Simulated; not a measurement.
# Hg6Se4Cl4, a composed functional: a self-consistent calculation at fixed positions

Program: an electronic-structure code (development build), plane waves with its own PAW datasets. The cell is a known structure type with other elements put in, then strained and with its atoms displaced. It was generated, and needn't be a real material.

## Input

Lengths are in Å, energies in eV and positions fractional. Keys for the starting density, mixing and convergence are left out.

```yaml
crystal:
  lattice:
    - [-4.657961, 4.725785, 4.63415]
    - [4.599138, -4.767982, 4.617525]
    - [4.482267, 4.592288, -4.676348]
  atoms:
    - { symbol: Hg, position: [0.242323, 0.542853, 0.293469] }
    - { symbol: Hg, position: [0.761291, 0.946313, 0.191998] }
    - { symbol: Hg, position: [0.261817, 0.243602, 0.524747] }
    - { symbol: Hg, position: [0.181015, 0.738848, 0.920142] }
    - { symbol: Hg, position: [0.526153, 0.30773, 0.242298] }
    - { symbol: Hg, position: [0.956087, 0.200281, 0.742478] }
    - { symbol: Se, position: [0.523934, 0.526917, 0.515163] }
    - { symbol: Se, position: [0.51128, 0.983133, 0.947198] }
    - { symbol: Se, position: [0.931684, 0.513542, 0.991628] }
    - { symbol: Se, position: [0.011665, 0.936511, 0.463091] }
    - { symbol: Cl, position: [0.036227, 0.026714, 0.007493] }
    - { symbol: Cl, position: [0.493342, 0.018441, 0.484054] }
    - { symbol: Cl, position: [0.4653, 0.500109, 0.994567] }
    - { symbol: Cl, position: [0.981559, 0.471781, 0.491899] }
kpoints:
  mp_grid: { grid: [3, 3, 3], shift: [0.5, 0.0, 0.5] }
magnetization:
  spin_polarized: false
scf:
  occupations: { method: fermi_dirac }
  lower_state_search: "off"
hamiltonian:
  pseudopotentials: { kind: paw }
  xc: { exchange: { rpbe: 0.9, rpw86: 0.1 }, correlation: pbesol }
basis:
  ecutwfc: 420
```

## Result

- Free energy: -109395.7766 eV per cell, -7813.9840 eV per atom (its zero depends on the PAW datasets)
- Energy extrapolated to zero smearing: -109395.7766 eV per cell
- Valence electrons: 212
- k-points at the start of the run: 14
- Spin: not polarised

Electrons near each atom are the smooth valence density's integral over a sphere (radii in Å: Hg 1.40, Se 1.40, Cl 1.28). The spheres may overlap, only waves up to 11 Å⁻¹ are summed, and the values aren't ionic charges.

| Atom | Electrons |
|---|---|
| Hg 1 | 18.52 |
| Hg 2 | 18.59 |
| Hg 3 | 18.64 |
| Hg 4 | 18.52 |
| Hg 5 | 18.63 |
| Hg 6 | 18.41 |
| Se 7 | 15.26 |
| Se 8 | 14.96 |
| Se 9 | 14.86 |
| Se 10 | 15.10 |
| Cl 11 | 6.18 |
| Cl 12 | 6.17 |
| Cl 13 | 6.18 |
| Cl 14 | 6.18 |

Long-wave Fourier components of the smooth valence density, as its integral over the cell times exp(-iG·r), in electrons:

| h k l | d, Å | Re | Im |
|---|---|---|---|
| 1 -1 0 | 6.628 | 7.04 | 14.8 |
| 0 1 -1 | 6.594 | 3.60 | 18.8 |
| 1 0 0 | 6.532 | 6.56 | -20.3 |
| 1 0 -1 | 6.521 | -0.78 | -10.0 |
| 0 1 0 | 6.437 | -2.63 | -14.9 |
| 0 0 1 | 6.379 | -0.72 | -19.8 |
| 1 -1 1 | 4.656 | -55.2 | -15.0 |
| 1 1 -1 | 4.625 | -58.3 | 4.48 |
| 1 -1 -1 | 4.538 | -50.4 | 13.1 |
| 1 -2 1 | 3.835 | -11.5 | -22.7 |
| 2 -1 0 | 3.827 | -13.3 | 16.4 |
| 2 0 -1 | 3.798 | 6.86 | -21.3 |
| 2 -1 -1 | 3.792 | -17.3 | 22.1 |
| 0 2 -1 | 3.788 | -16.1 | 29.3 |

This state isn't known to be the ground state.
